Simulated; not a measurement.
# Cu3SbSe4, a composed functional: a self-consistent calculation at fixed positions

Program: an electronic-structure code (development build), plane waves with its own PAW datasets. The cell is strained, with displaced atoms. It was generated, and needn't be a real material.

## Input

Lengths are in Å, energies in eV and positions fractional. Keys for the starting density, mixing and convergence are left out.

```yaml
crystal:
  lattice:
    - [0.019704, 5.506977, -0.001168]
    - [5.560892, 0.019704, 0.015406]
    - [2.774949, 2.764504, -5.514828]
  atoms:
    - { symbol: Cu, position: [0.514298, 0.49206, 0.986118] }
    - { symbol: Sb, position: [0.998196, 0.001783, 0.013491] }
    - { symbol: Se, position: [0.596294, 0.580398, 0.272884] }
    - { symbol: Se, position: [0.387956, 0.886697, 0.717361] }
    - { symbol: Se, position: [0.156495, 0.132595, 0.263552] }
    - { symbol: Se, position: [0.869822, 0.369918, 0.748014] }
    - { symbol: Cu, position: [0.767402, 0.243274, 0.467458] }
    - { symbol: Cu, position: [0.266158, 0.762591, 0.473318] }
kpoints:
  mp_grid: { grid: [4, 4, 3], shift: [0.0, 0.5, 0.0] }
magnetization:
  spin_polarized: false
scf:
  occupations: { method: fermi_dirac, width: 0.0161 }
  lower_state_search: "off"
hamiltonian:
  pseudopotentials: { kind: paw }
  xc: { exchange: { pbe: 0.5, slater: 0.5 }, correlation: lyp }
basis:
  ecutwfc: 420
```

## Result

- Free energy: -47730.0504 eV per cell, -5966.2563 eV per atom (its zero depends on the PAW datasets)
- Energy extrapolated to zero smearing: -47730.0501 eV per cell
- Valence electrons: 136
- k-points at the start of the run: 24
- Spin: not polarised

Electrons near each atom are the smooth valence density's integral over a sphere (radii in Å: Cu 1.40, Sb 1.40, Se 1.40). The spheres may overlap, only waves up to 11 Å⁻¹ are summed, and the values aren't ionic charges.

| Atom | Electrons |
|---|---|
| Cu 1 | 18.76 |
| Sb 2 | 13.21 |
| Se 3 | 15.21 |
| Se 4 | 15.15 |
| Se 5 | 15.34 |
| Se 6 | 15.23 |
| Cu 7 | 18.86 |
| Cu 8 | 18.90 |

Long-wave Fourier components of the smooth valence density, as its integral over the cell times exp(-iG·r), in electrons:

| h k l | d, Å | Re | Im |
|---|---|---|---|
| 0 0 1 | 5.522 | -10.8 | -6.01 |
| 0 1 0 | 4.978 | -4.88 | -5.54 |
| 0 1 1 | 4.956 | -11.1 | -2.23 |
| 1 0 1 | 4.929 | -6.71 | 3.46 |
| 1 0 0 | 4.927 | -9.73 | -0.80 |
| 1 1 1 | 3.927 | -4.27 | -0.37 |
| 1 -1 0 | 3.899 | -5.79 | -2.23 |
| 1 1 0 | 3.206 | 55.2 | -47.9 |
| 1 1 2 | 3.195 | 51.6 | 51.5 |
| 1 -1 1 | 3.191 | 50.9 | -42.7 |
| 1 -1 -1 | 3.179 | 55.1 | 34.4 |
| 0 1 -1 | 3.077 | -6.07 | -2.78 |
| 0 1 2 | 3.062 | 1.44 | -4.17 |
| 1 0 2 | 3.061 | -6.88 | 0.26 |

This state isn't known to be the ground state.
